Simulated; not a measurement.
# As2O8Tb2, PBE: a self-consistent calculation at fixed positions

Program: an electronic-structure code (development build), plane waves with its own PAW datasets. The cell is strained, with displaced atoms. It was generated, and needn't be a real material.

## Input

Lengths are in Å, energies in eV and positions fractional. Keys for the starting density, mixing and convergence are left out.

```yaml
crystal:
  lattice:
    - [-3.622041, 3.517538, 3.035346]
    - [3.635831, -3.631985, 3.179207]
    - [3.642983, 3.652927, -3.163736]
  atoms:
    - { symbol: As, position: [0.490304, 0.49078, 0.982237] }
    - { symbol: As, position: [0.247697, 0.766904, 0.490894] }
    - { symbol: O, position: [0.471453, 0.322158, 0.167538] }
    - { symbol: O, position: [0.046281, 0.402188, 0.323796] }
    - { symbol: O, position: [0.126459, 0.349069, 0.834359] }
    - { symbol: O, position: [0.087086, 0.738899, 0.683034] }
    - { symbol: O, position: [0.235969, 0.935381, 0.355635] }
    - { symbol: O, position: [0.687073, 0.485134, 0.82672] }
    - { symbol: O, position: [0.568357, 0.905399, 0.646887] }
    - { symbol: O, position: [0.69494, 0.857723, 0.185204] }
    - { symbol: Tb, position: [0.987548, 0.987587, 0.002296] }
    - { symbol: Tb, position: [0.753305, 0.261818, 0.488776] }
kpoints:
  mp_grid: { grid: [4, 4, 4], shift: [0.0, 0.5, 0.0] }
magnetization:
  spin_polarized: false
scf:
  occupations: { method: fermi_dirac }
  lower_state_search: "off"
hamiltonian:
  pseudopotentials: { kind: paw }
  xc: pbe
basis:
  ecutwfc: 420
```

## Result

- Free energy: -34132.5172 eV per cell, -2844.3764 eV per atom (its zero depends on the PAW datasets)
- Energy extrapolated to zero smearing: -34131.6793 eV per cell
- Valence electrons: 116
- k-points at the start of the run: 32
- Spin: not polarised

Electrons near each atom are the smooth valence density's integral over a sphere (radii in Å: As 1.40, O 0.95, Tb 1.40). The spheres may overlap, only waves up to 11 Å⁻¹ are summed, and the values aren't ionic charges.

| Atom | Electrons |
|---|---|
| As 1 | 16.45 |
| As 2 | 18.54 |
| O 3 | 5.80 |
| O 4 | 5.79 |
| O 5 | 5.75 |
| O 6 | 5.82 |
| O 7 | 6.11 |
| O 8 | 5.78 |
| O 9 | 6.04 |
| O 10 | 5.75 |
| Tb 11 | 16.79 |
| Tb 12 | 16.89 |

Long-wave Fourier components of the smooth valence density, as its integral over the cell times exp(-iG·r), in electrons:

| h k l | d, Å | Re | Im |
|---|---|---|---|
| 0 0 1 | 5.122 | -1.25 | -0.67 |
| 1 -1 0 | 5.092 | -2.42 | -2.48 |
| 0 1 -1 | 4.781 | 0.00 | 2.91 |
| 0 1 0 | 4.735 | 0.09 | -0.41 |
| 1 0 -1 | 4.714 | 0.06 | 1.95 |
| 1 0 0 | 4.612 | 3.16 | 0.93 |
| 1 -1 -1 | 3.639 | 56.1 | 3.37 |
| 1 -1 1 | 3.583 | 56.4 | 1.15 |
| 1 1 -1 | 3.106 | -1.57 | 6.65 |
| 0 1 -2 | 2.897 | -3.83 | 8.66 |
| 1 0 -2 | 2.896 | -5.85 | -6.93 |
| 1 -2 0 | 2.895 | -3.38 | 4.08 |
| 1 -2 1 | 2.891 | -5.47 | -7.18 |
| 0 1 1 | 2.867 | -8.51 | -9.26 |

This state isn't known to be the ground state.
